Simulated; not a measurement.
# PtCoF6Cl, r2SCAN: a self-consistent calculation at fixed positions

Program: an electronic-structure code (development build), plane waves with its own PAW datasets. The cell is a crystal's, with a point defect. It was generated, and needn't be a real material.

## Input

Lengths are in Å, energies in eV and positions fractional. Keys for the starting density, mixing and convergence are left out.

```yaml
crystal:
  lattice:
    - [5.518521, -0.024263, -0.071137]
    - [-2.780273, 4.968112, 0.070773]
    - [-0.051485, -3.266557, 5.167751]
  atoms:
    - { symbol: Pt, position: [0.977098, 0.961436, 0.980282] }
    - { symbol: Co, position: [0.491078, 0.975475, 0.481227], spin: 3.0 }
    - { symbol: F, position: [0.206706, 0.885593, 0.75692] }
    - { symbol: F, position: [0.902027, 0.098217, 0.750617] }
    - { symbol: F, position: [0.680755, 0.561925, 0.756042] }
    - { symbol: F, position: [0.758465, 0.119216, 0.243318] }
    - { symbol: F, position: [0.155102, 0.911533, 0.254971] }
    - { symbol: F, position: [0.324024, 0.447544, 0.226846] }
    - { symbol: Cl, position: [0.323888, 0.621236, 0.93517] }
kpoints:
  mp_grid: { grid: [4, 4, 4], shift: [0.5, 0.0, 0.0] }
magnetization:
  spin_polarized: true
scf:
  occupations: { method: fermi_dirac, width: 0.058 }
hamiltonian:
  pseudopotentials: { kind: paw }
  xc: r2scan
total_charge: 2
basis:
  ecutwfc: 500
```

## Result

- Free energy: -23607.5590 eV per cell, -2623.0621 eV per atom (its zero depends on the PAW datasets)
- Energy extrapolated to zero smearing: -23607.5534 eV per cell
- Valence electrons: 82
- k-points at the start of the run: 32
- Spin: collinear
- Total spin moment of the cell: about 6.0 μB

Electrons near each atom are the smooth valence density's integral over a sphere (radii in Å: Pt 1.40, Co 1.39, F 0.96, Cl 1.28). The spheres may overlap, only waves up to 11 Å⁻¹ are summed, and the values aren't ionic charges. The spin moments are the program's own, from other spheres that don't overlap.

| Atom | Electrons | Spin moment, μB |
|---|---|---|
| Pt 1 | 17.04 | 0.08 |
| Co 2 | 15.33 | 2.75 |
| F 3 | 6.63 | 0.12 |
| F 4 | 6.59 | 0.15 |
| F 5 | 6.73 | 0.18 |
| F 6 | 6.54 | 0.30 |
| F 7 | 6.59 | 0.22 |
| F 8 | 6.54 | 0.32 |
| Cl 9 | 5.56 | 1.35 |

Long-wave Fourier components of the smooth valence density, as its integral over the cell times exp(-iG·r), in electrons:

| h k l | d, Å | Re | Im |
|---|---|---|---|
| 0 0 1 | 5.190 | 6.15 | 2.04 |
| 0 1 -1 | 4.703 | 2.67 | 5.22 |
| 1 -1 0 | 4.659 | 2.85 | 3.56 |
| 1 0 0 | 4.570 | 2.50 | -4.39 |
| 0 1 0 | 4.207 | 31.0 | 8.35 |
| 1 0 -1 | 4.116 | 30.2 | -6.94 |
| 1 -1 1 | 4.056 | 30.8 | 7.85 |
| 1 -1 -1 | 3.077 | 17.4 | -4.10 |
| 0 1 -2 | 3.040 | 17.2 | 0.69 |
| 1 0 1 | 3.002 | 14.8 | 4.07 |
| 1 -2 1 | 2.845 | 12.5 | -2.95 |
| 1 1 -1 | 2.824 | 10.1 | 3.47 |
| 2 -1 0 | 2.759 | 12.7 | -0.78 |
| 0 1 1 | 2.653 | -10.2 | 0.90 |

This state isn't known to be the ground state.
